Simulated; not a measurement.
# SeCs2Cl6, BLYP: a self-consistent calculation at fixed positions

Program: an electronic-structure code (development build), plane waves with its own PAW datasets. The cell is strained, with displaced atoms. It was generated, and needn't be a real material.

## Input

Lengths are in Å, energies in eV and positions fractional. Keys for the starting density, mixing and convergence are left out.

```yaml
crystal:
  lattice:
    - [0.038363, 5.20507, 5.141276]
    - [4.980909, 0.160704, 5.018936]
    - [5.202004, 5.303824, -0.060391]
  atoms:
    - { symbol: Se, position: [0.00562, 0.986887, 0.00426] }
    - { symbol: Cs, position: [0.262857, 0.240483, 0.253178] }
    - { symbol: Cs, position: [0.779385, 0.721679, 0.743518] }
    - { symbol: Cl, position: [0.763208, 0.247244, 0.219317] }
    - { symbol: Cl, position: [0.256503, 0.751951, 0.22235] }
    - { symbol: Cl, position: [0.211772, 0.779976, 0.745833] }
    - { symbol: Cl, position: [0.794791, 0.230255, 0.747406] }
    - { symbol: Cl, position: [0.233828, 0.247221, 0.768223] }
    - { symbol: Cl, position: [0.746649, 0.791728, 0.232353] }
kpoints:
  mp_grid: { grid: [3, 3, 3], shift: [0.5, 0.5, 0.5] }
magnetization:
  spin_polarized: false
scf:
  occupations: { method: fermi_dirac, width: 0.0213 }
  lower_state_search: "off"
hamiltonian:
  pseudopotentials: { kind: paw }
  xc: blyp
basis:
  ecutwfc: 420
```

## Result

- Free energy: -23376.1171 eV per cell, -2597.3463 eV per atom (its zero depends on the PAW datasets)
- Energy extrapolated to zero smearing: -23376.1171 eV per cell
- Valence electrons: 76
- k-points at the start of the run: 14
- Spin: not polarised

Electrons near each atom are the smooth valence density's integral over a sphere (radii in Å: Se 1.40, Cs 1.40, Cl 1.28). The spheres may overlap, only waves up to 11 Å⁻¹ are summed, and the values aren't ionic charges.

| Atom | Electrons |
|---|---|
| Se 1 | 14.84 |
| Cs 2 | 6.69 |
| Cs 3 | 6.69 |
| Cl 4 | 6.19 |
| Cl 5 | 6.18 |
| Cl 6 | 6.20 |
| Cl 7 | 6.19 |
| Cl 8 | 6.18 |
| Cl 9 | 6.21 |

Long-wave Fourier components of the smooth valence density, as the integral over the cell of the density times exp(-iG·r), in electrons:

| h k l | d, Å | Re | Im |
|---|---|---|---|
| 0 0 1 | 6.056 | 16.9 | -0.10 |
| 1 1 1 | 5.959 | 17.1 | 0.19 |
| 1 0 0 | 5.902 | 18.4 | -0.66 |
| 0 1 0 | 5.715 | 16.6 | 0.70 |
| 1 0 1 | 5.169 | 12.7 | 4.07 |
| 1 1 0 | 5.107 | 12.8 | 0.22 |
| 0 1 1 | 5.065 | 12.8 | -0.73 |
| 1 1 2 | 3.713 | 11.8 | -3.23 |
| 1 0 -1 | 3.664 | 11.2 | -3.80 |
| 2 1 1 | 3.658 | 11.4 | 1.73 |
| 0 1 -1 | 3.609 | 11.3 | 1.84 |
| 1 2 1 | 3.533 | 11.2 | 3.88 |
| 1 -1 0 | 3.529 | 11.1 | -1.33 |
| 2 1 2 | 3.153 | 7.97 | -0.35 |

This state isn't known to be the ground state.
